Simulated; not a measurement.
# Bi2Se4Al2, r2SCAN: a self-consistent calculation at fixed positions

Program: an electronic-structure code (development build), plane waves with its own PAW datasets. The cell is a known structure type with other elements put in, at an estimated volume. It was generated, and needn't be a real material.

## Input

Lengths are in Å, energies in eV and positions fractional. Keys for the starting density, mixing and convergence are left out.

```yaml
crystal:
  lattice:
    - [0.0, 0.0, 6.331667]
    - [4.069785, -4.069785, 3.165833]
    - [4.069785, 4.069785, -3.165833]
  atoms:
    - { symbol: Bi, position: [0.25, 0.0, 0.0] }
    - { symbol: Bi, position: [0.75, 0.0, 0.0] }
    - { symbol: Se, position: [0.6667, 0.5, 0.8334] }
    - { symbol: Se, position: [0.1667, 0.1666, 0.5] }
    - { symbol: Se, position: [0.3333, 0.5, 0.1666] }
    - { symbol: Se, position: [0.8333, 0.8334, 0.5] }
    - { symbol: Al, position: [0.75, 0.5, 0.5] }
    - { symbol: Al, position: [0.25, 0.5, 0.5] }
kpoints:
  mp_grid: { grid: [4, 3, 3], shift: [0.5, 0.5, 0.5] }
magnetization:
  spin_polarized: false
scf:
  occupations: { method: methfessel_paxton, width: 0.0124 }
  lower_state_search: "off"
hamiltonian:
  pseudopotentials: { kind: paw }
  xc: r2scan
basis:
  ecutwfc: 500
```

## Result

- Free energy: -47818.6866 eV per cell, -5977.3358 eV per atom (its zero depends on the PAW datasets)
- Energy extrapolated to zero smearing: -47818.6865 eV per cell
- Valence electrons: 100
- k-points at the start of the run: 12
- Spin: not polarised

Electrons near each atom are the smooth valence density's integral over a sphere (radii in Å: Bi 1.40, Se 1.40, Al 1.40). The spheres may overlap, only waves up to 11 Å⁻¹ are summed, and the values aren't ionic charges.

| Atom | Electrons |
|---|---|
| Bi 1 | 12.64 |
| Bi 2 | 12.64 |
| Se 3 | 15.04 |
| Se 4 | 15.04 |
| Se 5 | 15.04 |
| Se 6 | 15.04 |
| Al 7 | 2.06 |
| Al 8 | 2.06 |

Long-wave Fourier components of the smooth valence density, as its integral over the cell times exp(-iG·r), in electrons:

| h k l | d, Å | Re | Im |
|---|---|---|---|
| 0 0 1 | 5.755 | 6.62 | 0.00 |
| 0 1 0 | 5.755 | 6.62 | 0.00 |
| 0 1 -1 | 4.070 | -2.87 | 0.00 |
| 0 1 1 | 4.070 | -2.88 | 0.00 |
| 2 1 -1 | 3.166 | 27.8 | 0.00 |
| 1 0 -2 | 3.156 | 33.8 | 0.00 |
| 1 1 -2 | 3.156 | -33.8 | 0.00 |
| 1 0 1 | 3.156 | -33.8 | 0.00 |
| 1 1 1 | 3.156 | 33.8 | 0.00 |
| 1 -1 0 | 3.156 | 33.8 | 0.00 |
| 1 -1 -1 | 3.156 | -33.8 | 0.00 |
| 1 2 0 | 3.156 | -33.8 | 0.00 |
| 1 2 -1 | 3.156 | 33.8 | 0.00 |
| 0 0 2 | 2.878 | 26.2 | 0.00 |

This state isn't known to be the ground state.
